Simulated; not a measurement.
# Zn2W2O8, a composed functional: a self-consistent calculation at fixed positions

Program: an electronic-structure code (development build), plane waves with its own PAW datasets. The cell matches entry 2101674 of the Crystallography Open Database, at 1.003 times its volume per atom.

## Input

Lengths are in Å, energies in eV and positions fractional. Keys for the starting density, mixing and convergence are left out.

```yaml
crystal:
  lattice:
    - [4.69797489, 0.0, 0.0]
    - [0.0, 5.72780652, 0.0]
    - [-0.05443193, 0.0, 4.93336269]
  atoms:
    - { symbol: Zn, position: [0.5, 0.6833, 0.25] }
    - { symbol: Zn, position: [0.5, 0.3167, 0.75] }
    - { symbol: W, position: [0.0, 0.1823, 0.25] }
    - { symbol: W, position: [0.0, 0.8177, 0.75] }
    - { symbol: O, position: [0.2547, 0.3772, 0.4005] }
    - { symbol: O, position: [0.7453, 0.3772, 0.0995] }
    - { symbol: O, position: [0.7453, 0.6228, 0.5995] }
    - { symbol: O, position: [0.2547, 0.6228, 0.9005] }
    - { symbol: O, position: [0.2171, 0.8955, 0.436] }
    - { symbol: O, position: [0.7829, 0.8955, 0.064] }
    - { symbol: O, position: [0.7829, 0.1045, 0.564] }
    - { symbol: O, position: [0.2171, 0.1045, 0.936] }
kpoints:
  mp_grid: { grid: [4, 3, 4], shift: [0.5, 0.0, 0.5] }
magnetization:
  spin_polarized: false
scf:
  occupations: { method: fermi_dirac, width: 0.0269 }
  lower_state_search: "off"
hamiltonian:
  pseudopotentials: { kind: paw }
  xc: { exchange: { slater: 0.26, b88: 0.74 }, correlation: lyp }
basis:
  ecutwfc: 420
```

## Result

- Free energy: -31733.4588 eV per cell, -2644.4549 eV per atom (its zero depends on the PAW datasets)
- Energy extrapolated to zero smearing: -31733.4588 eV per cell
- Valence electrons: 100
- k-points at the start of the run: 16
- Spin: not polarised

Electrons near each atom are the smooth valence density's integral over a sphere (radii in Å: Zn 1.40, W 1.40, O 0.95). The spheres may overlap, only waves up to 11 Å⁻¹ are summed, and the values aren't ionic charges.

| Atom | Electrons |
|---|---|
| Zn 1 | 11.46 |
| Zn 2 | 11.46 |
| W 3 | 13.60 |
| W 4 | 13.60 |
| O 5 | 5.77 |
| O 6 | 5.77 |
| O 7 | 5.77 |
| O 8 | 5.77 |
| O 9 | 5.79 |
| O 10 | 5.79 |
| O 11 | 5.79 |
| O 12 | 5.79 |

Long-wave Fourier components of the smooth valence density, as its integral over the cell times exp(-iG·r), in electrons:

| h k l | d, Å | Re | Im |
|---|---|---|---|
| 0 1 0 | 5.728 | 2.34 | 0.00 |
| 1 0 0 | 4.698 | 4.02 | 0.00 |
| 0 1 1 | 3.738 | -2.33 | 0.00 |
| 0 1 -1 | 3.738 | 2.33 | 0.00 |
| 1 1 0 | 3.632 | 18.0 | 0.00 |
| 1 -1 0 | 3.632 | 18.0 | 0.00 |
| 1 1 -1 | 2.937 | 26.9 | 0.00 |
| 1 -1 -1 | 2.937 | -26.9 | 0.00 |
| 1 1 1 | 2.913 | -26.2 | 0.00 |
| 1 -1 1 | 2.913 | 26.2 | 0.00 |
| 0 2 0 | 2.864 | -15.0 | 0.00 |
| 0 2 1 | 2.477 | -4.76 | 0.00 |
| 0 2 -1 | 2.477 | 4.76 | 0.00 |
| 0 0 2 | 2.467 | -10.6 | 0.00 |

This state isn't known to be the ground state.
